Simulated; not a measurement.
# Be3SbNa6, PBE: a self-consistent calculation at fixed positions

Program: an electronic-structure code (development build), plane waves with its own PAW datasets. The system is an isolated atom, molecule or cluster in a periodic box.

## Input

Lengths are in Å, energies in eV and positions fractional. Keys for the starting density, mixing and convergence are left out.

```yaml
crystal:
  lattice:
    - [11.82625, 0.0, 0.0]
    - [0.0, 11.82625, 0.0]
    - [0.0, 0.0, 11.82625]
  atoms:
    - { symbol: Be, position: [0.328162351, 0.400769625, 0.5] }
    - { symbol: Sb, position: [0.5, 0.5, 0.5] }
    - { symbol: Be, position: [0.671837649, 0.400769625, 0.5] }
    - { symbol: Na, position: [0.500017184, 0.301569013, 0.306765578] }
    - { symbol: Na, position: [0.500017184, 0.301569013, 0.693234422] }
    - { symbol: Be, position: [0.5, 0.698401224, 0.5] }
    - { symbol: Na, position: [0.328179535, 0.599200612, 0.306765578] }
    - { symbol: Na, position: [0.328179535, 0.599200612, 0.693234422] }
    - { symbol: Na, position: [0.671854833, 0.599200612, 0.306765578] }
    - { symbol: Na, position: [0.671854833, 0.599200612, 0.693234422] }
kpoints:
  mp_grid: { grid: [1, 1, 1], shift: [0.0, 0.0, 0.0] }
magnetization:
  spin_polarized: false
scf:
  occupations: { method: fermi_dirac }
  lower_state_search: "off"
hamiltonian:
  pseudopotentials: { kind: paw }
  xc: pbe
basis:
  ecutwfc: 420
```

## Result

- Free energy: -15670.1855 eV per cell, -1567.0185 eV per atom (its zero depends on the PAW datasets)
- Energy extrapolated to zero smearing: -15669.9022 eV per cell
- Valence electrons: 75
- k-points at the start of the run: 1
- Spin: not polarised

Electrons near each atom are the smooth valence density's integral over a sphere (radii in Å: Be 1.31, Sb 1.40, Na 1.40). The spheres may overlap, only waves up to 11 Å⁻¹ are summed, and the values aren't ionic charges.

| Atom | Electrons |
|---|---|
| Be 1 | 1.42 |
| Sb 2 | 13.28 |
| Be 3 | 1.42 |
| Na 4 | 8.15 |
| Na 5 | 8.15 |
| Be 6 | 1.42 |
| Na 7 | 8.15 |
| Na 8 | 8.15 |
| Na 9 | 8.15 |
| Na 10 | 8.15 |

Long-wave Fourier components of the smooth valence density, as its integral over the cell times exp(-iG·r), in electrons:

| h k l | d, Å | Re | Im |
|---|---|---|---|
| 0 0 1 | 11.826 | -38.7 | 0.00 |
| 0 1 0 | 11.826 | -51.9 | 3.15 |
| 1 0 0 | 11.826 | -51.9 | 0.00 |
| 0 1 1 | 8.362 | 28.7 | -0.79 |
| 0 1 -1 | 8.362 | 28.7 | -0.79 |
| 1 0 1 | 8.362 | 28.8 | 0.00 |
| 1 0 -1 | 8.362 | 28.8 | 0.00 |
| 1 1 0 | 8.362 | 34.1 | 5.50 |
| 1 -1 0 | 8.362 | 34.1 | -5.50 |
| 1 1 1 | 6.828 | -21.2 | -1.48 |
| 1 1 -1 | 6.828 | -21.2 | -1.48 |
| 1 -1 1 | 6.828 | -21.2 | 1.48 |
| 1 -1 -1 | 6.828 | -21.2 | 1.48 |
| 0 0 2 | 5.913 | -18.1 | 0.00 |

This state isn't known to be the ground state.
